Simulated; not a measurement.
# Fe2Br2O2, r2SCAN: a self-consistent calculation at fixed positions

Program: an electronic-structure code (development build), plane waves with its own PAW datasets. The cell is a known structure type with other elements put in, at an estimated volume. It was generated, and needn't be a real material.

## Input

Lengths are in Å, energies in eV and positions fractional. Keys for the starting density, mixing and convergence are left out.

```yaml
crystal:
  lattice:
    - [3.909108, 0.0, 0.0]
    - [0.0, 7.974581, 0.0]
    - [0.0, 0.0, 3.440015]
  atoms:
    - { symbol: Fe, position: [0.0, 0.097, 0.5] }
    - { symbol: Fe, position: [0.5, 0.903, 0.0] }
    - { symbol: Br, position: [0.0, 0.305, 0.0] }
    - { symbol: Br, position: [0.5, 0.695, 0.5] }
    - { symbol: O, position: [0.0, 0.917, 0.0] }
    - { symbol: O, position: [0.5, 0.083, 0.5] }
kpoints:
  mp_grid: { grid: [5, 3, 5], shift: [0.5, 0.0, 0.0] }
magnetization:
  spin_polarized: false
scf:
  occupations: { method: cold, width: 0.0147 }
  lower_state_search: "off"
hamiltonian:
  pseudopotentials: { kind: paw }
  xc: r2scan
basis:
  ecutwfc: 500
```

## Result

- Free energy: -15692.5989 eV per cell, -2615.4331 eV per atom (its zero depends on the PAW datasets)
- Energy extrapolated to zero smearing: -15692.5990 eV per cell
- Valence electrons: 58
- k-points at the start of the run: 18
- Spin: not polarised

Electrons near each atom are the smooth valence density's integral over a sphere (radii in Å: Fe 1.40, Br 1.40, O 0.95). The spheres may overlap, only waves up to 11 Å⁻¹ are summed, and the values aren't ionic charges.

| Atom | Electrons |
|---|---|
| Fe 1 | 15.82 |
| Fe 2 | 15.82 |
| Br 3 | 6.13 |
| Br 4 | 6.13 |
| O 5 | 5.61 |
| O 6 | 5.61 |

Long-wave Fourier components of the smooth valence density, as its integral over the cell times exp(-iG·r), in electrons:

| h k l | d, Å | Re | Im |
|---|---|---|---|
| 0 1 0 | 7.975 | 30.4 | 0.00 |
| 0 2 0 | 3.987 | 7.29 | 0.00 |
| 1 1 0 | 3.510 | 0.00 | -15.9 |
| 1 -1 0 | 3.510 | 0.00 | 15.9 |
| 0 1 1 | 3.159 | 0.00 | 11.9 |
| 0 1 -1 | 3.159 | 0.00 | 11.9 |
| 1 2 0 | 2.791 | 0.00 | -10.2 |
| 1 -2 0 | 2.791 | 0.00 | 10.2 |
| 0 3 0 | 2.658 | -1.66 | 0.00 |
| 0 2 1 | 2.605 | 0.00 | 29.1 |
| 0 2 -1 | 2.605 | 0.00 | 29.1 |
| 1 0 1 | 2.583 | -8.67 | 0.00 |
| 1 0 -1 | 2.583 | -8.67 | 0.00 |
| 1 1 1 | 2.457 | -11.0 | 0.00 |

This state isn't known to be the ground state.
